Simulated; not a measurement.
# Cs4Ge2C4, PBE: a self-consistent calculation at fixed positions

Program: an electronic-structure code (development build), plane waves with its own PAW datasets. The cell is a known structure type with other elements put in, at an estimated volume. It was generated, and needn't be a real material.

## Input

Lengths are in Å, energies in eV and positions fractional. Keys for the starting density, mixing and convergence are left out.

```yaml
crystal:
  lattice:
    - [0.0, 0.0, 5.930293]
    - [6.760592, -3.571001, 2.965147]
    - [6.760592, 3.571001, -2.965147]
  atoms:
    - { symbol: Cs, position: [0.3364, 0.0147, 0.6875] }
    - { symbol: Cs, position: [0.6636, 0.9853, 0.3125] }
    - { symbol: Cs, position: [0.1636, 0.6875, 0.0147] }
    - { symbol: Cs, position: [0.8364, 0.3125, 0.9853] }
    - { symbol: Ge, position: [0.25, 0.5, 0.5] }
    - { symbol: Ge, position: [0.75, 0.5, 0.5] }
    - { symbol: C, position: [0.348, 0.7393, 0.4353] }
    - { symbol: C, position: [0.652, 0.2607, 0.5647] }
    - { symbol: C, position: [0.152, 0.4353, 0.7393] }
    - { symbol: C, position: [0.848, 0.5647, 0.2607] }
kpoints:
  mp_grid: { grid: [4, 3, 3], shift: [0.0, 0.5, 0.5] }
magnetization:
  spin_polarized: false
scf:
  occupations: { method: fermi_dirac }
  lower_state_search: "off"
hamiltonian:
  pseudopotentials: { kind: paw }
  xc: pbe
basis:
  ecutwfc: 420
```

## Result

- Free energy: -32265.2333 eV per cell, -3226.5233 eV per atom (its zero depends on the PAW datasets)
- Energy extrapolated to zero smearing: -32265.0731 eV per cell
- Valence electrons: 80
- k-points at the start of the run: 14
- Spin: not polarised

Electrons near each atom are the smooth valence density's integral over a sphere (radii in Å: Cs 1.40, Ge 1.40, C 1.06). The spheres may overlap, only waves up to 11 Å⁻¹ are summed, and the values aren't ionic charges.

| Atom | Electrons |
|---|---|
| Cs 1 | 6.70 |
| Cs 2 | 6.70 |
| Cs 3 | 6.70 |
| Cs 4 | 6.70 |
| Ge 5 | 13.10 |
| Ge 6 | 13.10 |
| C 7 | 3.36 |
| C 8 | 3.36 |
| C 9 | 3.36 |
| C 10 | 3.36 |

Long-wave Fourier components of the smooth valence density, as its integral over the cell times exp(-iG·r), in electrons:

| h k l | d, Å | Re | Im |
|---|---|---|---|
| 0 1 1 | 6.761 | 24.1 | 0.00 |
| 0 1 0 | 6.315 | -24.2 | 0.00 |
| 0 0 1 | 6.315 | -24.2 | 0.00 |
| 0 2 1 | 3.812 | -29.6 | 0.00 |
| 0 1 2 | 3.812 | -29.6 | 0.00 |
| 1 0 -2 | 3.782 | 5.49 | 0.00 |
| 1 2 0 | 3.782 | -5.49 | 0.00 |
| 1 -1 -1 | 3.782 | -5.49 | 0.00 |
| 1 1 1 | 3.782 | 5.49 | 0.00 |
| 0 1 -1 | 3.571 | 9.46 | 0.00 |
| 0 2 2 | 3.380 | 1.69 | 0.00 |
| 0 2 0 | 3.158 | 19.9 | 0.00 |
| 0 0 2 | 3.158 | 19.9 | 0.00 |
| 1 1 -2 | 2.984 | 13.0 | 0.00 |

This state isn't known to be the ground state.
